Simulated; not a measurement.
# Ni2Si6Y2, a composed functional: a self-consistent calculation at fixed positions

Program: an electronic-structure code (development build), plane waves with its own PAW datasets. The cell is strained, with displaced atoms. It was generated, and needn't be a real material.

## Input

Lengths are in Å, energies in eV and positions fractional. Keys for the starting density, mixing and convergence are left out.

```yaml
crystal:
  lattice:
    - [-4.136685, -0.030372, 0.036374]
    - [-0.029895, -4.076232, -0.015031]
    - [-0.080105, 2.078021, 10.932653]
  atoms:
    - { symbol: Ni, position: [0.522702, 0.610599, 0.225482] }
    - { symbol: Si, position: [0.997473, 0.563622, 0.127082] }
    - { symbol: "Y", position: [0.000985, 0.163379, 0.331829] }
    - { symbol: Si, position: [0.509186, 0.065701, 0.117508] }
    - { symbol: Si, position: [0.498306, 0.286235, 0.569897] }
    - { symbol: Ni, position: [0.499013, 0.38305, 0.789875] }
    - { symbol: Si, position: [0.485499, 0.714578, 0.446895] }
    - { symbol: "Y", position: [0.997268, 0.829538, 0.657633] }
    - { symbol: Si, position: [0.998515, 0.44668, 0.88974] }
    - { symbol: Si, position: [0.501948, 0.938751, 0.879275] }
kpoints:
  mp_grid: { grid: [4, 5, 2], shift: [0.0, 0.5, 0.0] }
magnetization:
  spin_polarized: false
scf:
  occupations: { method: fermi_dirac }
  lower_state_search: "off"
hamiltonian:
  pseudopotentials: { kind: paw }
  xc: { exchange: slater, correlation: lyp }
basis:
  ecutwfc: 420
```

## Result

- Free energy: -22465.5141 eV per cell, -2246.5514 eV per atom (its zero depends on the PAW datasets)
- Energy extrapolated to zero smearing: -22465.4696 eV per cell
- Valence electrons: 82
- k-points at the start of the run: 22
- Spin: not polarised

Electrons near each atom are the smooth valence density's integral over a sphere (radii in Å: Ni 1.38, Si 1.40, Y 1.40). The spheres may overlap, only waves up to 11 Å⁻¹ are summed, and the values aren't ionic charges.

| Atom | Electrons |
|---|---|
| Ni 1 | 18.06 |
| Si 2 | 3.33 |
| Y 3 | 8.90 |
| Si 4 | 3.24 |
| Si 5 | 3.41 |
| Ni 6 | 18.11 |
| Si 7 | 3.40 |
| Y 8 | 8.89 |
| Si 9 | 3.21 |
| Si 10 | 3.34 |

Long-wave Fourier components of the smooth valence density, as its integral over the cell times exp(-iG·r), in electrons:

| h k l | d, Å | Re | Im |
|---|---|---|---|
| 0 0 1 | 10.924 | 0.32 | -0.57 |
| 0 0 2 | 5.462 | -33.0 | 1.93 |
| 1 0 0 | 4.136 | -20.6 | 2.17 |
| 0 1 -1 | 4.012 | -18.2 | -1.94 |
| 0 1 0 | 4.001 | -17.1 | -0.24 |
| 1 0 1 | 3.891 | -7.55 | 0.11 |
| 1 0 -1 | 3.846 | -11.7 | 1.03 |
| 0 0 3 | 3.641 | -9.38 | 4.21 |
| 0 1 -2 | 3.568 | 2.01 | 2.09 |
| 0 1 1 | 3.545 | 3.73 | -1.09 |
| 1 0 2 | 3.325 | 19.6 | -4.79 |
| 1 0 -2 | 3.270 | 17.8 | 0.78 |
| 0 1 -3 | 2.992 | 30.1 | 3.71 |
| 0 1 2 | 2.969 | 29.4 | -1.35 |

This state isn't known to be the ground state.
